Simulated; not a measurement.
# La4Pb2Zn10, PBE: a self-consistent calculation at fixed positions

Program: an electronic-structure code (development build), plane waves with its own PAW datasets. The cell is a slab in vacuum. It was generated, and needn't be a real material.

## Input

Lengths are in Å, energies in eV and positions fractional. Keys for the starting density, mixing and convergence are left out.

```yaml
crystal:
  lattice:
    - [4.476917, 0.0, 0.0]
    - [2.17082, 8.109101, 0.0]
    - [0.0, 0.0, 24.89226141]
  atoms:
    - { symbol: La, position: [0.743973, 0.407443, 0.52005037] }
    - { symbol: La, position: [0.240841, 0.563891, 0.3430134] }
    - { symbol: La, position: [0.056866, 0.986964, 0.62303559] }
    - { symbol: La, position: [0.05323, 0.987711, 0.43032213] }
    - { symbol: Pb, position: [0.440993, 0.112133, 0.52342482] }
    - { symbol: Pb, position: [0.524071, 0.907003, 0.34147159] }
    - { symbol: Zn, position: [0.202249, 0.656699, 0.5759386] }
    - { symbol: Zn, position: [0.847131, 0.363889, 0.39007793] }
    - { symbol: Zn, position: [0.872627, 0.364506, 0.65852841] }
    - { symbol: Zn, position: [0.210512, 0.630665, 0.4661402] }
    - { symbol: Zn, position: [0.445539, 0.311274, 0.6146345] }
    - { symbol: Zn, position: [0.641531, 0.695745, 0.43125566] }
    - { symbol: Zn, position: [0.679721, 0.695449, 0.63288436] }
    - { symbol: Zn, position: [0.35352, 0.329631, 0.44954641] }
    - { symbol: Zn, position: [0.641923, 0.807613, 0.52505168] }
    - { symbol: Zn, position: [0.378492, 0.233241, 0.34898719] }
kpoints:
  mp_grid: { grid: [4, 3, 1], shift: [0.0, 0.0, 0.0] }
magnetization:
  spin_polarized: false
scf:
  occupations: { method: fermi_dirac }
  lower_state_search: "off"
hamiltonian:
  pseudopotentials: { kind: paw }
  xc: pbe
efield:
  axis: 3
  dipole_correction: true
basis:
  ecutwfc: 420
```

## Result

- Free energy: -82002.7547 eV per cell, -5125.1722 eV per atom (its zero depends on the PAW datasets)
- Energy extrapolated to zero smearing: -82002.5525 eV per cell
- Valence electrons: 192
- k-points at the start of the run: 7
- Spin: not polarised

Electrons near each atom are the smooth valence density's integral over a sphere (radii in Å: La 1.40, Pb 1.40, Zn 1.40). The spheres may overlap, only waves up to 11 Å⁻¹ are summed, and the values aren't ionic charges.

| Atom | Electrons |
|---|---|
| La 1 | 8.35 |
| La 2 | 8.28 |
| La 3 | 8.18 |
| La 4 | 8.26 |
| Pb 5 | 12.35 |
| Pb 6 | 12.16 |
| Zn 7 | 11.23 |
| Zn 8 | 11.33 |
| Zn 9 | 11.10 |
| Zn 10 | 11.51 |
| Zn 11 | 11.26 |
| Zn 12 | 11.48 |
| Zn 13 | 11.10 |
| Zn 14 | 11.57 |
| Zn 15 | 11.33 |
| Zn 16 | 11.34 |

Long-wave Fourier components of the smooth valence density, as its integral over the cell times exp(-iG·r), in electrons:

| h k l | d, Å | Re | Im |
|---|---|---|---|
| 0 0 1 | 24.892 | -151 | -8.75 |
| 0 0 2 | 12.446 | 59.8 | 9.07 |
| 0 0 3 | 8.297 | 18.0 | -2.89 |
| 0 1 0 | 8.109 | -18.4 | -0.32 |
| 0 1 1 | 7.710 | 13.9 | -7.03 |
| 0 1 -1 | 7.710 | 15.6 | 1.99 |
| 0 1 2 | 6.794 | -1.99 | 10.9 |
| 0 1 -2 | 6.794 | -9.65 | 6.46 |
| 0 0 4 | 6.223 | -39.7 | -0.26 |
| 0 1 3 | 5.799 | -10.1 | -5.93 |
| 0 1 -3 | 5.799 | 3.55 | -19.3 |
| 0 0 5 | 4.979 | 13.9 | -4.87 |
| 0 1 4 | 4.937 | 13.6 | -5.33 |
| 0 1 -4 | 4.937 | 2.98 | 25.2 |

This state isn't known to be the ground state.
